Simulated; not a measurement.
# As2Si2Ni2, a composed functional: a self-consistent calculation at fixed positions

Program: an electronic-structure code (development build), plane waves with its own PAW datasets. The cell is a known structure type with other elements put in, at an estimated volume. It was generated, and needn't be a real material.

## Input

Lengths are in Å, energies in eV and positions fractional. Keys for the starting density, mixing and convergence are left out.

```yaml
crystal:
  lattice:
    - [3.34308069, 0.0, 0.0]
    - [0.0, 3.34308069, 0.0]
    - [0.0, 0.0, 7.56493051]
  atoms:
    - { symbol: As, position: [0.25, 0.25, 0.6117] }
    - { symbol: As, position: [0.75, 0.75, 0.3883] }
    - { symbol: Si, position: [0.75, 0.25, 0.0] }
    - { symbol: Si, position: [0.25, 0.75, 0.0] }
    - { symbol: Ni, position: [0.25, 0.25, 0.2558] }
    - { symbol: Ni, position: [0.75, 0.75, 0.7442] }
kpoints:
  mp_grid: { grid: [5, 5, 3], shift: [0.5, 0.5, 0.0] }
magnetization:
  spin_polarized: false
scf:
  occupations: { method: fermi_dirac }
  lower_state_search: "off"
hamiltonian:
  pseudopotentials: { kind: paw }
  xc: { exchange: rpw86, correlation: none }
basis:
  ecutwfc: 420
```

## Result

- Free energy: -22612.5077 eV per cell, -3768.7513 eV per atom (its zero depends on the PAW datasets)
- Energy extrapolated to zero smearing: -22612.4560 eV per cell
- Valence electrons: 74
- k-points at the start of the run: 12
- Spin: not polarised

Electrons near each atom are the smooth valence density's integral over a sphere (radii in Å: As 1.40, Si 1.40, Ni 1.38). The spheres may overlap, only waves up to 11 Å⁻¹ are summed, and the values aren't ionic charges.

| Atom | Electrons |
|---|---|
| As 1 | 14.13 |
| As 2 | 14.13 |
| Si 3 | 3.87 |
| Si 4 | 3.87 |
| Ni 5 | 17.81 |
| Ni 6 | 17.81 |

Long-wave Fourier components of the smooth valence density, as its integral over the cell times exp(-iG·r), in electrons:

| h k l | d, Å | Re | Im |
|---|---|---|---|
| 0 0 1 | 7.565 | -15.9 | 0.00 |
| 0 0 2 | 3.783 | -22.4 | 0.00 |
| 0 1 1 | 3.058 | -14.4 | 0.00 |
| 0 1 -1 | 3.058 | 14.4 | 0.00 |
| 1 0 1 | 3.058 | -14.4 | 0.00 |
| 1 0 -1 | 3.058 | 14.4 | 0.00 |
| 0 0 3 | 2.522 | 13.0 | 0.00 |
| 0 1 2 | 2.505 | -15.6 | 0.00 |
| 0 1 -2 | 2.505 | 15.6 | 0.00 |
| 1 0 2 | 2.505 | -15.6 | 0.00 |
| 1 0 -2 | 2.505 | 15.6 | 0.00 |
| 1 1 0 | 2.364 | -39.7 | 0.00 |
| 1 -1 0 | 2.364 | 39.7 | 0.00 |
| 1 1 1 | 2.256 | 13.7 | 0.00 |

This state isn't known to be the ground state.
